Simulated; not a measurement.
# Pt4Si4Nd2, r2SCAN: a self-consistent calculation at fixed positions

Program: an electronic-structure code (development build), plane waves with its own PAW datasets. The cell is strained, with displaced atoms. It was generated, and needn't be a real material.

## Input

Lengths are in Å, energies in eV and positions fractional. Keys for the starting density, mixing and convergence are left out.

```yaml
crystal:
  lattice:
    - [-2.060219, 2.106847, 4.881769]
    - [4.184177, 0.083547, -0.008573]
    - [2.227312, 6.127006, -4.725693]
  atoms:
    - { symbol: Pt, position: [0.099619, 0.187178, 0.637283] }
    - { symbol: Pt, position: [0.641417, 0.18899, 0.120288] }
    - { symbol: Pt, position: [0.406224, 0.766455, 0.8895] }
    - { symbol: Pt, position: [0.855575, 0.78031, 0.39613] }
    - { symbol: Si, position: [0.091301, 0.445412, 0.299804] }
    - { symbol: Si, position: [0.6064, 0.38078, 0.816294] }
    - { symbol: Si, position: [0.467615, 0.676462, 0.174211] }
    - { symbol: Si, position: [0.937631, 0.625255, 0.691667] }
    - { symbol: Nd, position: [0.961923, 0.014546, 0.976109], spin: 3.0 }
    - { symbol: Nd, position: [0.483508, 0.990386, 0.541749], spin: -3.0 }
kpoints:
  mp_grid: { grid: [4, 5, 3], shift: [0.5, 0.0, 0.5] }
magnetization:
  spin_polarized: true
scf:
  occupations: { method: fermi_dirac }
hamiltonian:
  pseudopotentials: { kind: paw }
  xc: r2scan
basis:
  ecutwfc: 500
```

## Result

- Free energy: -67399.8150 eV per cell, -6739.9815 eV per atom (its zero depends on the PAW datasets)
- Energy extrapolated to zero smearing: -67399.7356 eV per cell
- Valence electrons: 116
- k-points at the start of the run: 30
- Spin: collinear
- Total spin moment of the cell: about -0.1 μB

Electrons near each atom are the smooth valence density's integral over a sphere (radii in Å: Pt 1.40, Si 1.40, Nd 1.40). The spheres may overlap, only waves up to 11 Å⁻¹ are summed, and the values aren't ionic charges. The spin moments are the program's own, from other spheres that don't overlap.

| Atom | Electrons | Spin moment, μB |
|---|---|---|
| Pt 1 | 17.43 | 0.00 |
| Pt 2 | 17.70 | 0.00 |
| Pt 3 | 17.57 | 0.00 |
| Pt 4 | 17.43 | 0.00 |
| Si 5 | 3.50 | 0.00 |
| Si 6 | 4.19 | 0.00 |
| Si 7 | 4.98 | 0.00 |
| Si 8 | 4.57 | 0.00 |
| Nd 9 | 11.72 | 3.02 |
| Nd 10 | 11.62 | -3.06 |

Long-wave Fourier components of the smooth valence density, as the integral over the cell of the density times exp(-iG·r), in electrons:

| h k l | d, Å | Re | Im |
|---|---|---|---|
| 0 0 1 | 7.468 | 1.77 | 6.77 |
| 1 0 0 | 5.170 | -0.75 | 8.53 |
| 1 0 -1 | 4.836 | -37.4 | 0.73 |
| 1 -1 -1 | 3.845 | -3.14 | 4.73 |
| 1 0 1 | 3.837 | 6.69 | 3.11 |
| 0 1 0 | 3.831 | 25.5 | 2.48 |
| 0 0 2 | 3.734 | 14.6 | -2.45 |
| 0 1 1 | 3.728 | 0.79 | 0.70 |
| 1 -1 0 | 3.618 | 0.49 | 8.89 |
| 1 0 -2 | 3.451 | -0.48 | 2.39 |
| 1 -1 -2 | 3.249 | 1.52 | -8.06 |
| 0 1 -1 | 3.159 | -1.22 | -4.74 |
| 0 1 2 | 2.993 | -24.1 | -1.65 |
| 1 -1 1 | 2.875 | -24.9 | 9.81 |

This state isn't known to be the ground state. An open f shell has many self-consistent states, and a run often ends in a higher one.
